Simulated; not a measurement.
# SbSe4Na3, PBE: a self-consistent calculation at fixed positions

Program: an electronic-structure code (development build), plane waves with its own PAW datasets. The cell is strained, with displaced atoms. It was generated, and needn't be a real material.

## Input

Lengths are in Å, energies in eV and positions fractional. Keys for the starting density, mixing and convergence are left out.

```yaml
crystal:
  lattice:
    - [-3.708136, 3.794278, 3.845683]
    - [3.603938, -3.818598, 3.765804]
    - [3.838134, 3.948596, -3.870002]
  atoms:
    - { symbol: Sb, position: [0.02948, 0.010369, 0.018338] }
    - { symbol: Se, position: [0.371484, 0.384176, 0.346978] }
    - { symbol: Se, position: [0.664536, 0.988416, 0.976881] }
    - { symbol: Se, position: [0.989698, 0.956506, 0.566066] }
    - { symbol: Se, position: [0.0142, 0.593065, 0.986848] }
    - { symbol: Na, position: [0.984529, 0.467734, 0.488063] }
    - { symbol: Na, position: [0.474409, 0.015103, 0.489945] }
    - { symbol: Na, position: [0.517592, 0.538212, 0.030786] }
kpoints:
  mp_grid: { grid: [4, 4, 4], shift: [0.5, 0.5, 0.5] }
magnetization:
  spin_polarized: false
scf:
  occupations: { method: fermi_dirac, width: 0.0311 }
  lower_state_search: "off"
hamiltonian:
  pseudopotentials: { kind: paw }
  xc: pbe
basis:
  ecutwfc: 420
```

## Result

- Free energy: -32824.6865 eV per cell, -4103.0858 eV per atom (its zero depends on the PAW datasets)
- Energy extrapolated to zero smearing: -32824.6865 eV per cell
- Valence electrons: 106
- k-points at the start of the run: 32
- Spin: not polarised

Electrons near each atom are the smooth valence density's integral over a sphere (radii in Å: Sb 1.40, Se 1.40, Na 1.40). The spheres may overlap, only waves up to 11 Å⁻¹ are summed, and the values aren't ionic charges.

| Atom | Electrons |
|---|---|
| Sb 1 | 13.36 |
| Se 2 | 15.17 |
| Se 3 | 15.21 |
| Se 4 | 14.88 |
| Se 5 | 14.95 |
| Na 6 | 8.22 |
| Na 7 | 8.17 |
| Na 8 | 8.18 |

Long-wave Fourier components of the smooth valence density, as the integral over the cell of the density times exp(-iG·r), in electrons:

| h k l | d, Å | Re | Im |
|---|---|---|---|
| 0 0 1 | 5.456 | 11.2 | -6.67 |
| 0 1 -1 | 5.441 | 10.1 | -1.30 |
| 1 0 0 | 5.411 | 15.5 | -0.29 |
| 1 0 -1 | 5.393 | 14.1 | 1.00 |
| 1 -1 0 | 5.273 | 13.5 | 2.44 |
| 0 1 0 | 5.247 | 9.89 | 2.02 |
| 1 -1 1 | 3.870 | -2.69 | -0.85 |
| 1 1 -1 | 3.805 | -2.53 | 3.54 |
| 1 -1 -1 | 3.718 | -3.96 | 16.1 |
| 0 1 -2 | 3.188 | 6.02 | 24.8 |
| 1 1 -2 | 3.157 | 6.28 | 24.8 |
| 1 0 1 | 3.145 | -6.57 | 23.4 |
| 1 0 -2 | 3.134 | 12.8 | 24.9 |
| 2 0 -1 | 3.109 | -12.1 | -29.5 |

This state isn't known to be the ground state.
